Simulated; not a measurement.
# Zr2La, a composed functional: a self-consistent calculation at fixed positions

Program: an electronic-structure code (development build), plane waves with its own PAW datasets. The cell is a known structure type with other elements put in, then strained and with its atoms displaced. It was generated, and needn't be a real material.

## Input

Lengths are in Å, energies in eV and positions fractional. Keys for the starting density, mixing and convergence are left out.

```yaml
crystal:
  lattice:
    - [-0.005519, 3.400245, -0.018258]
    - [3.3733, -0.005519, -0.014146]
    - [1.709298, 1.730155, -6.021231]
  atoms:
    - { symbol: Zr, position: [0.348839, 0.358063, 0.311093] }
    - { symbol: Zr, position: [0.661453, 0.661602, 0.690055] }
    - { symbol: La, position: [0.995467, 0.993395, 0.990335] }
kpoints:
  mp_grid: { grid: [6, 6, 3], shift: [0.5, 0.0, 0.0] }
magnetization:
  spin_polarized: false
scf:
  occupations: { method: fermi_dirac }
  lower_state_search: "off"
hamiltonian:
  pseudopotentials: { kind: paw }
  xc: { exchange: { rpw86: 0.38, b88: 0.62 }, correlation: pbe }
basis:
  ecutwfc: 420
```

## Result

- Free energy: -14700.6437 eV per cell, -4900.2146 eV per atom (its zero depends on the PAW datasets)
- Energy extrapolated to zero smearing: -14700.5801 eV per cell
- Valence electrons: 35
- k-points at the start of the run: 54
- Spin: not polarised

Electrons near each atom are the smooth valence density's integral over a sphere (radii in Å: Zr 1.40, La 1.40). The spheres may overlap, only waves up to 11 Å⁻¹ are summed, and the values aren't ionic charges.

| Atom | Electrons |
|---|---|
| Zr 1 | 10.12 |
| Zr 2 | 10.19 |
| La 3 | 8.73 |

Long-wave Fourier components of the smooth valence density, as its integral over the cell times exp(-iG·r), in electrons:

| h k l | d, Å | Re | Im |
|---|---|---|---|
| 0 0 1 | 6.005 | 1.02 | 0.54 |
| 1 0 1 | 3.281 | -2.74 | 0.68 |
| 1 0 0 | 3.262 | -2.58 | 0.37 |
| 0 1 1 | 3.255 | -2.45 | 0.92 |
| 0 1 0 | 3.240 | -2.90 | 0.66 |
| 0 0 2 | 3.002 | -4.58 | 0.55 |
| 1 0 2 | 2.605 | 12.5 | 0.07 |
| 0 1 2 | 2.590 | 12.5 | -0.17 |
| 1 0 -1 | 2.578 | 12.4 | -0.36 |
| 0 1 -1 | 2.569 | 12.2 | -0.58 |
| 1 -1 0 | 2.399 | 11.1 | 0.23 |
| 1 1 1 | 2.391 | 11.0 | -0.53 |
| 1 1 2 | 2.232 | -0.97 | 0.69 |
| 1 -1 1 | 2.229 | -0.64 | 0.03 |

This state isn't known to be the ground state.
